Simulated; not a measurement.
# Al4Si4Na4, r2SCAN: a self-consistent calculation at fixed positions

Program: an electronic-structure code (development build), plane waves with its own PAW datasets. The cell is strained, with displaced atoms. It was generated, and needn't be a real material.

## Input

Lengths are in Å, energies in eV and positions fractional. Keys for the starting density, mixing and convergence are left out.

```yaml
crystal:
  lattice:
    - [8.214917, -0.110558, -0.148409]
    - [-0.055279, 4.255301, 0.073369]
    - [3.975039, 0.075649, 7.267645]
  atoms:
    - { symbol: Al, position: [0.407704, 0.193731, 0.01143] }
    - { symbol: Al, position: [0.921511, 0.245621, 0.94192] }
    - { symbol: Al, position: [0.147836, 0.790149, 0.992911] }
    - { symbol: Al, position: [0.630646, 0.734308, 0.009165] }
    - { symbol: Si, position: [0.032644, 0.209116, 0.190522] }
    - { symbol: Si, position: [0.500445, 0.255382, 0.255028] }
    - { symbol: Si, position: [0.482316, 0.782882, 0.826914] }
    - { symbol: Si, position: [0.0194, 0.699466, 0.731039] }
    - { symbol: Na, position: [0.339076, 0.248746, 0.61044] }
    - { symbol: Na, position: [0.775152, 0.216274, 0.668236] }
    - { symbol: Na, position: [0.191014, 0.777218, 0.318704] }
    - { symbol: Na, position: [0.71362, 0.75797, 0.403234] }
kpoints:
  mp_grid: { grid: [3, 4, 3], shift: [0.0, 0.5, 0.0] }
magnetization:
  spin_polarized: false
scf:
  occupations: { method: cold, width: 0.0146 }
  lower_state_search: "off"
hamiltonian:
  pseudopotentials: { kind: paw }
  xc: r2scan
basis:
  ecutwfc: 500
```

## Result

- Free energy: -10671.3769 eV per cell, -889.2814 eV per atom (its zero depends on the PAW datasets)
- Energy extrapolated to zero smearing: -10671.3769 eV per cell
- Valence electrons: 64
- k-points at the start of the run: 18
- Spin: not polarised

Electrons near each atom are the smooth valence density's integral over a sphere (radii in Å: Al 1.40, Si 1.40, Na 1.40). The spheres may overlap, only waves up to 11 Å⁻¹ are summed, and the values aren't ionic charges.

| Atom | Electrons |
|---|---|
| Al 1 | 2.30 |
| Al 2 | 1.99 |
| Al 3 | 2.17 |
| Al 4 | 2.07 |
| Si 5 | 3.34 |
| Si 6 | 3.17 |
| Si 7 | 3.61 |
| Si 8 | 3.17 |
| Na 9 | 8.31 |
| Na 10 | 8.32 |
| Na 11 | 8.36 |
| Na 12 | 8.23 |

Long-wave Fourier components of the smooth valence density, as the integral over the cell of the density times exp(-iG·r), in electrons:

| h k l | d, Å | Re | Im |
|---|---|---|---|
| 0 0 1 | 7.335 | -9.61 | 0.65 |
| 1 0 0 | 7.274 | -2.13 | -0.28 |
| 1 0 1 | 7.058 | -3.08 | -4.50 |
| 1 0 -1 | 4.268 | 6.82 | -0.24 |
| 0 1 0 | 4.252 | 4.37 | 0.03 |
| 1 0 2 | 4.137 | -6.13 | 2.89 |
| 2 0 1 | 4.104 | 2.05 | -1.11 |
| 1 -1 0 | 3.736 | -0.47 | -3.27 |
| 0 1 1 | 3.735 | 14.0 | -0.33 |
| 0 0 2 | 3.667 | -6.99 | -0.61 |
| 1 -1 1 | 3.651 | -6.94 | 0.26 |
| 2 0 0 | 3.637 | -14.1 | -0.29 |
| 1 1 1 | 3.634 | 1.99 | -5.38 |
| 0 1 -1 | 3.625 | -15.5 | 0.82 |

This state isn't known to be the ground state.
